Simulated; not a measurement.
# PbRhBr3, BLYP: a self-consistent calculation at fixed positions

Program: an electronic-structure code (development build), plane waves with its own PAW datasets. The cell is a known structure type with other elements put in, at an estimated volume. It was generated, and needn't be a real material.

## Input

Lengths are in Å, energies in eV and positions fractional. Keys for the starting density, mixing and convergence are left out.

```yaml
crystal:
  lattice:
    - [5.27861946, 0.0, 0.0]
    - [0.0, 5.27861946, 0.0]
    - [0.0, 0.0, 5.27861946]
  atoms:
    - { symbol: Pb, position: [0.5, 0.5, 0.5] }
    - { symbol: Rh, position: [0.0, 0.0, 0.0] }
    - { symbol: Br, position: [0.0, 0.5, 0.5] }
    - { symbol: Br, position: [0.5, 0.0, 0.5] }
    - { symbol: Br, position: [0.5, 0.5, 0.0] }
kpoints:
  mp_grid: { grid: [4, 4, 4], shift: [0.0, 0.0, 0.0] }
magnetization:
  spin_polarized: false
scf:
  occupations: { method: gaussian, width: 0.0437 }
  lower_state_search: "off"
hamiltonian:
  pseudopotentials: { kind: paw }
  xc: blyp
basis:
  ecutwfc: 420
```

## Result

- Free energy: -26732.8425 eV per cell, -5346.5685 eV per atom (its zero depends on the PAW datasets)
- Energy extrapolated to zero smearing: -26732.8270 eV per cell
- Valence electrons: 52
- k-points at the start of the run: 10
- Spin: not polarised

Electrons near each atom are the smooth valence density's integral over a sphere (radii in Å: Pb 1.40, Rh 1.40, Br 1.40). The spheres may overlap, only waves up to 11 Å⁻¹ are summed, and the values aren't ionic charges.

| Atom | Electrons |
|---|---|
| Pb 1 | 12.19 |
| Rh 2 | 15.62 |
| Br 3 | 6.18 |
| Br 4 | 6.18 |
| Br 5 | 6.18 |

Long-wave Fourier components of the smooth valence density, as its integral over the cell times exp(-iG·r), in electrons:

| h k l | d, Å | Re | Im |
|---|---|---|---|
| 0 0 1 | 5.279 | -1.80 | 0.00 |
| 0 1 0 | 5.279 | -1.80 | 0.00 |
| 1 0 0 | 5.279 | -1.80 | 0.00 |
| 0 1 1 | 3.732 | 17.4 | 0.00 |
| 0 1 -1 | 3.732 | 17.4 | 0.00 |
| 1 0 1 | 3.732 | 17.4 | 0.00 |
| 1 0 -1 | 3.732 | 17.4 | 0.00 |
| 1 1 0 | 3.732 | 17.4 | 0.00 |
| 1 -1 0 | 3.732 | 17.4 | 0.00 |
| 1 1 1 | 3.048 | 12.2 | 0.00 |
| 1 1 -1 | 3.048 | 12.2 | 0.00 |
| 1 -1 1 | 3.048 | 12.2 | 0.00 |
| 1 -1 -1 | 3.048 | 12.2 | 0.00 |
| 0 0 2 | 2.639 | 22.7 | 0.00 |

This state isn't known to be the ground state.
